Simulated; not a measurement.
# O4Cs2Sb3, PBE: a self-consistent calculation at fixed positions

Program: an electronic-structure code (development build), plane waves with its own PAW datasets. The system is an isolated atom, molecule or cluster in a periodic box.

## Input

Lengths are in Å, energies in eV and positions fractional. Keys for the starting density, mixing and convergence are left out.

```yaml
crystal:
  lattice:
    - [14.77806, 0.0, 0.0]
    - [0.0, 14.77806, 0.0]
    - [0.0, 0.0, 14.77806]
  atoms:
    - { symbol: O, position: [0.497051654, 0.524552644, 0.353071288] }
    - { symbol: O, position: [0.395772515, 0.583264029, 0.51578304] }
    - { symbol: Cs, position: [0.398720861, 0.317329671, 0.662711752] }
    - { symbol: Cs, position: [0.601279139, 0.317329671, 0.337288248] }
    - { symbol: Sb, position: [0.5, 0.5, 0.5] }
    - { symbol: Sb, position: [0.398720861, 0.607816673, 0.662711752] }
    - { symbol: Sb, position: [0.601279139, 0.607816673, 0.337288248] }
    - { symbol: O, position: [0.502948346, 0.524552644, 0.646928712] }
    - { symbol: O, position: [0.604227485, 0.583264029, 0.48421696] }
kpoints:
  mp_grid: { grid: [1, 1, 1], shift: [0.0, 0.0, 0.0] }
magnetization:
  spin_polarized: false
scf:
  occupations: { method: fermi_dirac }
  lower_state_search: "off"
hamiltonian:
  pseudopotentials: { kind: paw }
  xc: pbe
total_charge: 1
basis:
  ecutwfc: 420
```

## Result

- Free energy: -33057.9973 eV per cell, -3673.1108 eV per atom (its zero depends on the PAW datasets)
- Energy extrapolated to zero smearing: -33057.8592 eV per cell
- Valence electrons: 86
- k-points at the start of the run: 1
- Spin: not polarised

Electrons near each atom are the smooth valence density's integral over a sphere (radii in Å: O 0.95, Cs 1.40, Sb 1.40). The spheres may overlap, only waves up to 11 Å⁻¹ are summed, and the values aren't ionic charges.

| Atom | Electrons |
|---|---|
| O 1 | 5.61 |
| O 2 | 5.59 |
| Cs 3 | 6.66 |
| Cs 4 | 6.66 |
| Sb 5 | 13.33 |
| Sb 6 | 13.05 |
| Sb 7 | 13.05 |
| O 8 | 5.61 |
| O 9 | 5.59 |

Long-wave Fourier components of the smooth valence density, as its integral over the cell times exp(-iG·r), in electrons:

| h k l | d, Å | Re | Im |
|---|---|---|---|
| 0 0 1 | 14.778 | -57.5 | 0.00 |
| 0 1 0 | 14.778 | -66.4 | 11.6 |
| 1 0 0 | 14.778 | -72.4 | 0.00 |
| 0 1 1 | 10.450 | 46.5 | -9.04 |
| 0 1 -1 | 10.450 | 46.5 | -9.04 |
| 1 0 1 | 10.450 | 71.5 | 0.00 |
| 1 0 -1 | 10.450 | 26.8 | 0.00 |
| 1 1 0 | 10.450 | 57.0 | -9.58 |
| 1 -1 0 | 10.450 | 57.0 | 9.58 |
| 1 1 1 | 8.532 | -54.7 | 9.60 |
| 1 1 -1 | 8.532 | -26.2 | 5.09 |
| 1 -1 1 | 8.532 | -54.7 | -9.60 |
| 1 -1 -1 | 8.532 | -26.2 | -5.09 |
| 0 0 2 | 7.389 | 3.11 | 0.00 |

This state isn't known to be the ground state.
